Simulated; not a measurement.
# Tl4Ca8Br4O12Al, a composed functional: a self-consistent calculation at fixed positions

Program: an electronic-structure code (development build), plane waves with its own PAW datasets. The cell is a crystal's, with a point defect. It was generated, and needn't be a real material.

## Input

Lengths are in Å, energies in eV and positions fractional. Keys for the starting density, mixing and convergence are left out.

```yaml
crystal:
  lattice:
    - [5.968768, 3.487515, 0.001012]
    - [-2.001442, 3.508044, -0.004275]
    - [3.997788, -0.026623, 19.268421]
  atoms:
    - { symbol: Tl, position: [0.468824, 0.868953, 0.749223] }
    - { symbol: Tl, position: [0.94049, 0.36112, 0.745357] }
    - { symbol: Tl, position: [0.038579, 0.609947, 0.24896] }
    - { symbol: Tl, position: [0.5603, 0.107428, 0.248382] }
    - { symbol: Ca, position: [0.357087, 0.296145, 0.606287] }
    - { symbol: Ca, position: [0.86984, 0.795292, 0.611747] }
    - { symbol: Ca, position: [0.284539, 0.056546, 0.106147] }
    - { symbol: Ca, position: [0.791721, 0.561562, 0.103498] }
    - { symbol: Ca, position: [0.206676, 0.437764, 0.89168] }
    - { symbol: Ca, position: [0.708276, 0.924683, 0.889524] }
    - { symbol: Ca, position: [0.16146, 0.166737, 0.386625] }
    - { symbol: Ca, position: [0.623239, 0.71076, 0.392827] }
    - { symbol: Br, position: [0.249414, 0.741492, 0.493781] }
    - { symbol: Br, position: [0.748678, 0.235418, 0.495803] }
    - { symbol: Br, position: [0.991408, 0.00553, 0.998015] }
    - { symbol: Br, position: [0.498951, 0.49763, 0.003678] }
    - { symbol: O, position: [0.01732, 0.332382, 0.63816] }
    - { symbol: O, position: [0.534036, 0.818018, 0.634559] }
    - { symbol: O, position: [0.073813, 0.557892, 0.14178] }
    - { symbol: O, position: [0.595928, 0.08479, 0.129963] }
    - { symbol: O, position: [0.418838, 0.941808, 0.858744] }
    - { symbol: O, position: [0.898451, 0.411704, 0.861832] }
    - { symbol: O, position: [0.460888, 0.184589, 0.368846] }
    - { symbol: O, position: [0.966192, 0.679965, 0.365598] }
    - { symbol: O, position: [0.287863, 0.3563, 0.740424] }
    - { symbol: O, position: [0.792515, 0.915913, 0.748047] }
    - { symbol: O, position: [0.201783, 0.115211, 0.253285] }
    - { symbol: O, position: [0.697161, 0.620344, 0.245073] }
    - { symbol: Al, position: [0.523295, 0.758593, 0.52832] }
kpoints:
  mp_grid: { grid: [3, 5, 1], shift: [0.0, 0.0, 0.0] }
magnetization:
  spin_polarized: false
scf:
  occupations: { method: fermi_dirac, width: 0.0284 }
  lower_state_search: "off"
hamiltonian:
  pseudopotentials: { kind: paw }
  xc: { exchange: r2scan, correlation: pbesol }
basis:
  ecutwfc: 500
```

## Result

- Free energy: -79092.0471 eV per cell, -2727.3120 eV per atom (its zero depends on the PAW datasets)
- Energy extrapolated to zero smearing: -79092.0433 eV per cell
- Valence electrons: 235
- k-points at the start of the run: 8
- Spin: not polarised

Electrons near each atom are the smooth valence density's integral over a sphere (radii in Å: Tl 1.40, Ca 1.40, Br 1.40, O 0.95, Al 1.40). The spheres may overlap, only waves up to 11 Å⁻¹ are summed, and the values aren't ionic charges.

| Atom | Electrons |
|---|---|
| Tl 1 | 11.31 |
| Tl 2 | 11.38 |
| Tl 3 | 11.28 |
| Tl 4 | 11.22 |
| Ca 5 | 8.59 |
| Ca 6 | 8.51 |
| Ca 7 | 8.39 |
| Ca 8 | 8.48 |
| Ca 9 | 8.37 |
| Ca 10 | 8.48 |
| Ca 11 | 8.63 |
| Ca 12 | 8.57 |
| Br 13 | 6.37 |
| Br 14 | 6.26 |
| Br 15 | 6.20 |
| Br 16 | 6.19 |
| O 17 | 5.72 |
| O 18 | 5.69 |
| O 19 | 5.70 |
| O 20 | 5.64 |
| O 21 | 5.69 |
| O 22 | 5.65 |
| O 23 | 5.71 |
| O 24 | 5.62 |
| O 25 | 5.57 |
| O 26 | 5.68 |
| O 27 | 5.59 |
| O 28 | 5.62 |
| Al 29 | 2.81 |

Long-wave Fourier components of the smooth valence density, as its integral over the cell times exp(-iG·r), in electrons:

| h k l | d, Å | Re | Im |
|---|---|---|---|
| 0 0 1 | 19.266 | -3.28 | 0.63 |
| 0 0 2 | 9.633 | -35.2 | -1.96 |
| 1 0 1 | 6.804 | 0.76 | 1.92 |
| 1 0 0 | 6.804 | -2.75 | 3.92 |
| 0 0 3 | 6.422 | 0.77 | -2.15 |
| 1 0 2 | 6.088 | -1.41 | -4.34 |
| 1 0 -1 | 6.086 | 5.20 | 2.95 |
| 1 0 3 | 5.146 | 3.21 | 0.03 |
| 1 0 -2 | 5.145 | -5.27 | -0.23 |
| 0 0 4 | 4.816 | -15.7 | 1.82 |
| 1 0 4 | 4.307 | -0.93 | 5.46 |
| 1 0 -3 | 4.305 | 2.27 | -5.01 |
| 0 1 -1 | 4.018 | -2.77 | -3.05 |
| 0 1 0 | 4.016 | 3.09 | -0.75 |

This state isn't known to be the ground state.
